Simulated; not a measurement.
# K4Zr2, a composed functional: a self-consistent calculation at fixed positions

Program: an electronic-structure code (development build), plane waves with its own PAW datasets. The cell is a known structure type with other elements put in, at an estimated volume, with no exact symmetry. It was generated, and needn't be a real material.

## Input

Lengths are in Å, energies in eV and positions fractional. Keys for the starting density, mixing and convergence are left out.

```yaml
crystal:
  lattice:
    - [3.39996748, 5.90386104, -0.07491237]
    - [3.42035751, -5.91564461, 0.11410488]
    - [-0.04132975, 0.1151972, -7.1391451]
  atoms:
    - { symbol: K, position: [0.646933, 0.345749, 0.761225] }
    - { symbol: K, position: [0.347662, 0.662428, 0.249404] }
    - { symbol: Zr, position: [0.355843, 0.693413, 0.76238] }
    - { symbol: Zr, position: [0.672118, 0.3558, 0.243102] }
    - { symbol: K, position: [0.002633, 0.002074, 0.982257] }
    - { symbol: K, position: [0.989263, 0.017672, 0.489121] }
kpoints:
  mp_grid: { grid: [3, 3, 3], shift: [0.5, 0.5, 0.0] }
magnetization:
  spin_polarized: false
scf:
  occupations: { method: gaussian, width: 0.2958 }
  lower_state_search: "off"
hamiltonian:
  pseudopotentials: { kind: paw }
  xc: { exchange: rpbe, correlation: none }
basis:
  ecutwfc: 420
```

## Result

- Free energy: -14349.6929 eV per cell, -2391.6155 eV per atom (its zero depends on the PAW datasets)
- Energy extrapolated to zero smearing: -14349.3430 eV per cell
- Valence electrons: 60
- k-points at the start of the run: 14
- Spin: not polarised

Electrons near each atom are the smooth valence density's integral over a sphere (radii in Å: K 1.40, Zr 1.40). The spheres may overlap, only waves up to 11 Å⁻¹ are summed, and the values aren't ionic charges.

| Atom | Electrons |
|---|---|
| K 1 | 7.85 |
| K 2 | 7.85 |
| Zr 3 | 9.75 |
| Zr 4 | 9.75 |
| K 5 | 7.83 |
| K 6 | 7.82 |

Long-wave Fourier components of the smooth valence density, as its integral over the cell times exp(-iG·r), in electrons:

| h k l | d, Å | Re | Im |
|---|---|---|---|
| 0 0 1 | 7.136 | 1.82 | 0.29 |
| 0 1 0 | 5.915 | -2.73 | 0.76 |
| 1 -1 0 | 5.907 | 0.37 | 0.46 |
| 1 0 0 | 5.898 | -4.55 | 1.16 |
| 1 -1 1 | 4.624 | -2.99 | -1.55 |
| 0 1 -1 | 4.613 | 2.70 | -1.67 |
| 1 0 1 | 4.560 | 2.42 | -1.50 |
| 1 0 -1 | 4.533 | -4.15 | 0.71 |
| 0 1 1 | 4.497 | -4.01 | 2.84 |
| 1 -1 -1 | 4.480 | 1.72 | -1.22 |
| 0 0 2 | 3.568 | -13.5 | 3.26 |
| 1 -2 0 | 3.415 | 34.6 | 5.28 |
| 1 1 0 | 3.410 | 35.0 | -3.68 |
| 2 -1 0 | 3.406 | 34.7 | 1.60 |

This state isn't known to be the ground state.
